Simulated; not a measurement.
# LuCu4P3, r2SCAN +U: a self-consistent calculation at fixed positions

Program: an electronic-structure code (development build), plane waves with its own PAW datasets. The cell is a known structure type with other elements put in, then strained and with its atoms displaced. It was generated, and needn't be a real material.

## Input

Lengths are in Å, energies in eV and positions fractional. Keys for the starting density, mixing and convergence are left out.

```yaml
crystal:
  lattice:
    - [3.966584, -0.007856, 0.015463]
    - [-0.007856, 3.933872, -0.065056]
    - [0.028349, -0.119271, 7.159768]
  atoms:
    - { symbol: Lu, position: [0.99159, 0.982663, 0.511526] }
    - { symbol: Cu, position: [0.523918, 0.992872, 0.156602] }
    - { symbol: Cu, position: [0.988788, 0.526334, 0.180307] }
    - { symbol: Cu, position: [0.459506, 0.923724, 0.821814] }
    - { symbol: Cu, position: [0.003334, 0.499587, 0.823366] }
    - { symbol: P, position: [0.970855, 0.02602, 0.009197] }
    - { symbol: P, position: [0.545441, 0.504582, 0.363628] }
    - { symbol: P, position: [0.525382, 0.509802, 0.638221] }
kpoints:
  mp_grid: { grid: [5, 5, 3], shift: [0.0, 0.0, 0.0] }
magnetization:
  spin_polarized: false
scf:
  occupations: { method: fermi_dirac, width: 0.1165 }
  lower_state_search: "off"
hamiltonian:
  pseudopotentials: { kind: paw }
  xc: r2scan
  hubbard:
    projectors: all-electron-ortho-atomic
    sites: [{ species: Lu, l: f, u_eff: 6.1 }]
basis:
  ecutwfc: 500
```

## Result

- Free energy: -43548.2982 eV per cell, -5443.5373 eV per atom (its zero depends on the PAW datasets)
- Energy extrapolated to zero smearing: -43548.2656 eV per cell
- Valence electrons: 116
- k-points at the start of the run: 38
- Spin: not polarised

Electrons near each atom are the smooth valence density's integral over a sphere (radii in Å: Lu 1.40, Cu 1.40, P 1.39). The spheres may overlap, only waves up to 11 Å⁻¹ are summed, and the values aren't ionic charges.

| Atom | Electrons |
|---|---|
| Lu 1 | 22.91 |
| Cu 2 | 19.07 |
| Cu 3 | 19.03 |
| Cu 4 | 19.10 |
| Cu 5 | 18.99 |
| P 6 | 5.24 |
| P 7 | 5.30 |
| P 8 | 5.45 |

Eigenvalues of the Hubbard occupation matrices (for one spin):

- Lu 1 4f: 1.00 1.00 1.00 1.00 1.00 1.00 1.00

Long-wave Fourier components of the smooth valence density, as its integral over the cell times exp(-iG·r), in electrons:

| h k l | d, Å | Re | Im |
|---|---|---|---|
| 0 0 1 | 7.157 | 9.29 | 2.49 |
| 1 0 0 | 3.966 | 17.6 | 2.00 |
| 0 1 0 | 3.932 | 15.1 | 12.7 |
| 0 0 2 | 3.578 | -14.9 | -4.72 |
| 0 1 -1 | 3.495 | -8.05 | 1.35 |
| 1 0 1 | 3.481 | -7.83 | -1.06 |
| 1 0 -1 | 3.458 | -21.6 | -1.63 |
| 0 1 1 | 3.399 | -15.5 | 2.63 |
| 1 -1 0 | 2.798 | -34.6 | 2.01 |
| 1 1 0 | 2.787 | -32.0 | -4.48 |
| 0 1 -2 | 2.691 | 24.1 | 2.01 |
| 1 0 2 | 2.667 | 19.4 | 2.03 |
| 1 0 -2 | 2.647 | 8.10 | 1.79 |
| 1 -1 1 | 2.632 | -44.9 | 3.31 |

This state isn't known to be the ground state.
